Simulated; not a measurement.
# Ni, PBE: a self-consistent calculation at fixed positions

Program: an electronic-structure code (development build), plane waves with its own PAW datasets. The system is an isolated atom, molecule or cluster in a periodic box.

## Input

Lengths are in Å, energies in eV and positions fractional. Keys for the starting density, mixing and convergence are left out.

```yaml
crystal:
  lattice:
    - [11.620056, 0.0, 0.0]
    - [0.0, 10.151309, 0.0]
    - [0.0, 0.0, 10.747883]
  atoms:
    - { symbol: Ni, position: [0.536863, 0.130005, 0.266956] }
kpoints:
  mp_grid: { grid: [1, 1, 1], shift: [0.0, 0.0, 0.0] }
magnetization:
  spin_polarized: false
scf:
  occupations: { method: fermi_dirac, width: 0.0181 }
  lower_state_search: "off"
hamiltonian:
  pseudopotentials: { kind: paw }
  xc: pbe
basis:
  ecutwfc: 420
```

## Result

- Free energy: -5834.3007 eV per cell, -5834.3007 eV per atom (its zero depends on the PAW datasets)
- Energy extrapolated to zero smearing: -5834.2597 eV per cell
- Valence electrons: 18
- k-points at the start of the run: 1
- Spin: not polarised

Electrons near each atom are the smooth valence density's integral over a sphere (radii in Å: Ni 1.38). The spheres may overlap, only waves up to 11 Å⁻¹ are summed, and the values aren't ionic charges.

| Atom | Electrons |
|---|---|
| Ni 1 | 16.83 |

Long-wave Fourier components of the smooth valence density, as its integral over the cell times exp(-iG·r), in electrons:

| h k l | d, Å | Re | Im |
|---|---|---|---|
| 1 0 0 | 11.620 | -17.1 | 4.03 |
| 0 0 1 | 10.748 | -1.86 | -17.4 |
| 0 1 0 | 10.151 | 11.9 | -12.7 |
| 1 0 1 | 7.890 | 5.68 | 16.1 |
| 1 0 -1 | 7.890 | -2.14 | -17.0 |
| 1 1 0 | 7.645 | -8.51 | 14.8 |
| 1 -1 0 | 7.645 | -14.2 | -9.42 |
| 0 1 1 | 7.380 | -13.6 | -10.3 |
| 0 1 -1 | 7.380 | 11.1 | 12.9 |
| 1 1 1 | 6.230 | 15.2 | 6.72 |
| 1 1 -1 | 6.230 | -13.5 | -9.79 |
| 1 -1 1 | 6.230 | -7.66 | 14.8 |
| 1 -1 -1 | 6.230 | 10.6 | -12.8 |
| 2 0 0 | 5.810 | 14.7 | -7.36 |

This state isn't known to be the ground state.
